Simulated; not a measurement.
# Sc2Au2Ge2, a composed functional: a self-consistent calculation at fixed positions

Program: an electronic-structure code (development build), plane waves with its own PAW datasets. The cell is a known structure type with other elements put in, at an estimated volume. It was generated, and needn't be a real material.

## Input

Lengths are in Å, energies in eV and positions fractional. Keys for the starting density, mixing and convergence are left out.

```yaml
crystal:
  lattice:
    - [4.219404, 0.0, 0.0]
    - [-2.109702, 3.654113, 0.0]
    - [0.0, 0.0, 6.934165]
  atoms:
    - { symbol: Sc, position: [0.0, 0.0, 0.9628] }
    - { symbol: Sc, position: [0.0, 0.0, 0.4628] }
    - { symbol: Au, position: [0.3333, 0.6667, 0.25] }
    - { symbol: Au, position: [0.6666, 0.3333, 0.75] }
    - { symbol: Ge, position: [0.3333, 0.6667, 0.6705] }
    - { symbol: Ge, position: [0.6666, 0.3333, 0.1705] }
kpoints:
  mp_grid: { grid: [5, 5, 3], shift: [0.0, 0.0, 0.5] }
magnetization:
  spin_polarized: false
scf:
  occupations: { method: fermi_dirac }
  lower_state_search: "off"
hamiltonian:
  pseudopotentials: { kind: paw }
  xc: { exchange: pbe, correlation: pbe }
basis:
  ecutwfc: 420
```

## Result

- Free energy: -39164.3657 eV per cell, -6527.3943 eV per atom (its zero depends on the PAW datasets)
- Energy extrapolated to zero smearing: -39164.3424 eV per cell
- Valence electrons: 88
- k-points at the start of the run: 24
- Spin: not polarised

Electrons near each atom are the smooth valence density's integral over a sphere (radii in Å: Sc 1.40, Au 1.40, Ge 1.40). The spheres may overlap, only waves up to 11 Å⁻¹ are summed, and the values aren't ionic charges.

| Atom | Electrons |
|---|---|
| Sc 1 | 9.57 |
| Sc 2 | 9.57 |
| Au 3 | 18.15 |
| Au 4 | 18.15 |
| Ge 5 | 13.33 |
| Ge 6 | 13.33 |

Long-wave Fourier components of the smooth valence density, as its integral over the cell times exp(-iG·r), in electrons:

| h k l | d, Å | Re | Im |
|---|---|---|---|
| 0 1 0 | 3.654 | -9.64 | 0.00 |
| 1 0 0 | 3.654 | -9.66 | -0.01 |
| 1 -1 0 | 3.654 | -9.66 | -0.01 |
| 0 0 2 | 3.467 | -24.8 | -11.2 |
| 0 1 1 | 3.233 | 6.24 | -8.40 |
| 0 1 -1 | 3.233 | -6.24 | -8.40 |
| 1 0 1 | 3.233 | -6.24 | 8.40 |
| 1 0 -1 | 3.233 | 6.23 | 8.40 |
| 1 -1 1 | 3.233 | 6.24 | -8.40 |
| 1 -1 -1 | 3.233 | -6.23 | -8.40 |
| 0 1 2 | 2.515 | 23.9 | 12.1 |
| 0 1 -2 | 2.515 | 23.9 | -12.1 |
| 1 0 2 | 2.515 | 23.9 | 12.1 |
| 1 0 -2 | 2.515 | 23.9 | -12.1 |

This state isn't known to be the ground state.
